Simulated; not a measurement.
# AsCe3, PBE +U: a self-consistent calculation at fixed positions

Program: an electronic-structure code (development build), plane waves with its own PAW datasets. The cell is a known structure type with other elements put in, at an estimated volume. It was generated, and needn't be a real material.

## Input

Lengths are in Å, energies in eV and positions fractional. Keys for the starting density, mixing and convergence are left out.

```yaml
crystal:
  lattice:
    - [5.12825944, 0.0, 0.0]
    - [0.0, 5.12825944, 0.0]
    - [0.0, 0.0, 5.12825944]
  atoms:
    - { symbol: As, position: [0.0, 0.0, 0.0] }
    - { symbol: Ce, position: [0.0, 0.5, 0.5] }
    - { symbol: Ce, position: [0.5, 0.0, 0.5] }
    - { symbol: Ce, position: [0.5, 0.5, 0.0] }
kpoints:
  mp_grid: { grid: [4, 4, 4], shift: [0.5, 0.5, 0.5] }
magnetization:
  spin_polarized: true
scf:
  occupations: { method: cold, width: 0.0673 }
hamiltonian:
  pseudopotentials: { kind: paw }
  xc: pbe
  hubbard: { projectors: atomic, sites: [{ species: Ce, l: f, u_eff: 4.6 }] }
basis:
  ecutwfc: 420
```

## Result

- Free energy: -24582.1591 eV per cell, -6145.5398 eV per atom (its zero depends on the PAW datasets)
- Energy extrapolated to zero smearing: -24582.1572 eV per cell
- Valence electrons: 51
- k-points at the start of the run: 4
- Spin: collinear
- Total spin moment of the cell: about 3.8 μB

Electrons near each atom are the smooth valence density's integral over a sphere (radii in Å: As 1.40, Ce 1.40). The spheres may overlap, only waves up to 11 Å⁻¹ are summed, and the values aren't ionic charges. The spin moments are the program's own, from other spheres that don't overlap.

| Atom | Electrons | Spin moment, μB |
|---|---|---|
| As 1 | 13.78 | -0.02 |
| Ce 2 | 9.33 | 1.15 |
| Ce 3 | 9.33 | 1.15 |
| Ce 4 | 9.33 | 1.15 |

Long-wave Fourier components of the smooth valence density, as its integral over the cell times exp(-iG·r), in electrons:

| h k l | d, Å | Re | Im |
|---|---|---|---|
| 0 0 1 | 5.128 | 4.52 | 0.00 |
| 0 1 0 | 5.128 | 4.52 | 0.00 |
| 1 0 0 | 5.128 | 4.52 | 0.00 |
| 0 1 1 | 3.626 | 5.39 | 0.00 |
| 0 1 -1 | 3.626 | 5.39 | 0.00 |
| 1 0 1 | 3.626 | 5.39 | 0.00 |
| 1 0 -1 | 3.626 | 5.39 | 0.00 |
| 1 1 0 | 3.626 | 5.39 | 0.00 |
| 1 -1 0 | 3.626 | 5.39 | 0.00 |
| 1 1 1 | 2.961 | 23.3 | 0.00 |
| 1 1 -1 | 2.961 | 23.3 | 0.00 |
| 1 -1 1 | 2.961 | 23.3 | 0.00 |
| 1 -1 -1 | 2.961 | 23.3 | 0.00 |
| 0 0 2 | 2.564 | 18.9 | 0.00 |

This state isn't known to be the ground state. An open f shell has many self-consistent states, and a run often ends in a higher one.
